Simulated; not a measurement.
# Sr4F4Cl3, a composed functional: a self-consistent calculation at fixed positions

Program: an electronic-structure code (development build), plane waves with its own PAW datasets. The cell is a crystal's, with a point defect. It was generated, and needn't be a real material.

## Input

Lengths are in Å, energies in eV and positions fractional. Keys for the starting density, mixing and convergence are left out.

```yaml
crystal:
  lattice:
    - [4.08686, 0.004674, -6.943448]
    - [0.001151, 4.120349, -0.002089]
    - [4.142619, -0.002373, 6.976512]
  atoms:
    - { symbol: Sr, position: [0.042241, 0.261401, 0.235918] }
    - { symbol: Sr, position: [0.522215, 0.258384, 0.718868] }
    - { symbol: Sr, position: [0.503889, 0.758463, 0.267809] }
    - { symbol: Sr, position: [0.967158, 0.697633, 0.756031] }
    - { symbol: F, position: [0.387803, 0.295448, 0.379733] }
    - { symbol: F, position: [0.849433, 0.261865, 0.863569] }
    - { symbol: F, position: [0.113858, 0.807185, 0.109972] }
    - { symbol: F, position: [0.594414, 0.755525, 0.616297] }
    - { symbol: Cl, position: [0.76901, 0.299759, 0.451758] }
    - { symbol: Cl, position: [0.168367, 0.765998, 0.526913] }
    - { symbol: Cl, position: [0.73423, 0.73625, 0.088887] }
kpoints:
  mp_grid: { grid: [3, 5, 3], shift: [0.0, 0.0, 0.5] }
magnetization:
  spin_polarized: false
scf:
  occupations: { method: fermi_dirac, width: 0.014 }
  lower_state_search: "off"
hamiltonian:
  pseudopotentials: { kind: paw }
  xc:
    exchange: { pbe: { weight: 1.0, kappa: 1.25, mu: 0.1892 } }
    correlation: pbesol
basis:
  ecutwfc: 420
```

## Result

- Free energy: -20636.6578 eV per cell, -1876.0598 eV per atom (its zero depends on the PAW datasets)
- Energy extrapolated to zero smearing: -20636.6563 eV per cell
- Valence electrons: 89
- k-points at the start of the run: 23
- Spin: not polarised

Electrons near each atom are the smooth valence density's integral over a sphere (radii in Å: Sr 1.40, F 0.96, Cl 1.28). The spheres may overlap, only waves up to 11 Å⁻¹ are summed, and the values aren't ionic charges.

| Atom | Electrons |
|---|---|
| Sr 1 | 8.07 |
| Sr 2 | 8.07 |
| Sr 3 | 8.04 |
| Sr 4 | 8.02 |
| F 5 | 6.73 |
| F 6 | 6.74 |
| F 7 | 6.72 |
| F 8 | 6.74 |
| Cl 9 | 6.33 |
| Cl 10 | 6.28 |
| Cl 11 | 6.28 |

Long-wave Fourier components of the smooth valence density, as its integral over the cell times exp(-iG·r), in electrons:

| h k l | d, Å | Re | Im |
|---|---|---|---|
| 0 0 1 | 7.109 | -8.57 | -3.55 |
| 1 0 0 | 7.059 | 1.08 | 8.25 |
| 1 0 -1 | 6.960 | 25.0 | 4.43 |
| 0 1 0 | 4.120 | -3.77 | 4.70 |
| 1 0 1 | 4.115 | 2.32 | 4.10 |
| 1 0 -2 | 4.056 | 3.09 | 0.39 |
| 2 0 -1 | 4.028 | 2.66 | -0.94 |
| 0 1 -1 | 3.565 | 2.18 | 5.36 |
| 0 1 1 | 3.565 | 3.62 | 2.00 |
| 1 1 0 | 3.560 | 3.52 | -1.85 |
| 1 -1 0 | 3.557 | -2.72 | -4.10 |
| 0 0 2 | 3.554 | -10.5 | -4.20 |
| 1 1 -1 | 3.547 | 9.97 | -3.75 |
| 1 -1 -1 | 3.544 | -9.84 | 7.94 |

This state isn't known to be the ground state.
